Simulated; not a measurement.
# SiF, PBE: a self-consistent calculation at fixed positions

Program: an electronic-structure code (development build), plane waves with its own PAW datasets. The cell is a known structure type with other elements put in, then strained and with its atoms displaced. It was generated, and needn't be a real material.

## Input

Lengths are in Å, energies in eV and positions fractional. Keys for the starting density, mixing and convergence are left out.

```yaml
crystal:
  lattice:
    - [0.009899, 2.336683, 2.340066]
    - [2.358679, -0.004961, 2.354926]
    - [2.337362, 2.330226, 0.016356]
  atoms:
    - { symbol: Si, position: [0.500461, 0.498161, 0.51954] }
    - { symbol: F, position: [0.013538, 0.017819, 0.990418] }
kpoints:
  mp_grid: { grid: [7, 7, 7], shift: [0.0, 0.5, 0.5] }
magnetization:
  spin_polarized: false
scf:
  occupations: { method: fermi_dirac }
  lower_state_search: "off"
hamiltonian:
  pseudopotentials: { kind: paw }
  xc: pbe
basis:
  ecutwfc: 420
```

## Result

- Free energy: -1441.5085 eV per cell, -720.7542 eV per atom (its zero depends on the PAW datasets)
- Energy extrapolated to zero smearing: -1441.4951 eV per cell
- Valence electrons: 11
- k-points at the start of the run: 172
- Spin: not polarised

Electrons near each atom are the smooth valence density's integral over a sphere (radii in Å: Si 1.40, F 0.96). The spheres may overlap, only waves up to 11 Å⁻¹ are summed, and the values aren't ionic charges.

| Atom | Electrons |
|---|---|
| Si 1 | 2.86 |
| F 2 | 6.67 |

Long-wave Fourier components of the smooth valence density, as its integral over the cell times exp(-iG·r), in electrons:

| h k l | d, Å | Re | Im |
|---|---|---|---|
| 0 1 0 | 2.717 | 4.35 | -0.56 |
| 1 1 1 | 2.709 | 4.34 | -0.61 |
| 1 0 0 | 2.694 | 4.37 | -0.42 |
| 0 0 1 | 2.684 | 4.38 | 0.36 |
| 0 1 1 | 2.343 | 4.94 | -0.27 |
| 1 1 0 | 2.339 | 4.85 | -0.91 |
| 1 0 1 | 2.336 | 4.92 | -0.15 |
| 1 2 1 | 1.667 | 2.94 | -0.77 |
| 1 -1 0 | 1.658 | 3.01 | 0.09 |
| 2 1 1 | 1.653 | 2.92 | -0.67 |
| 0 1 -1 | 1.652 | 2.94 | -0.56 |
| 1 1 2 | 1.650 | 2.98 | -0.21 |
| 1 0 -1 | 1.644 | 2.93 | -0.47 |
| 0 2 1 | 1.419 | 2.49 | -0.41 |

This state isn't known to be the ground state.
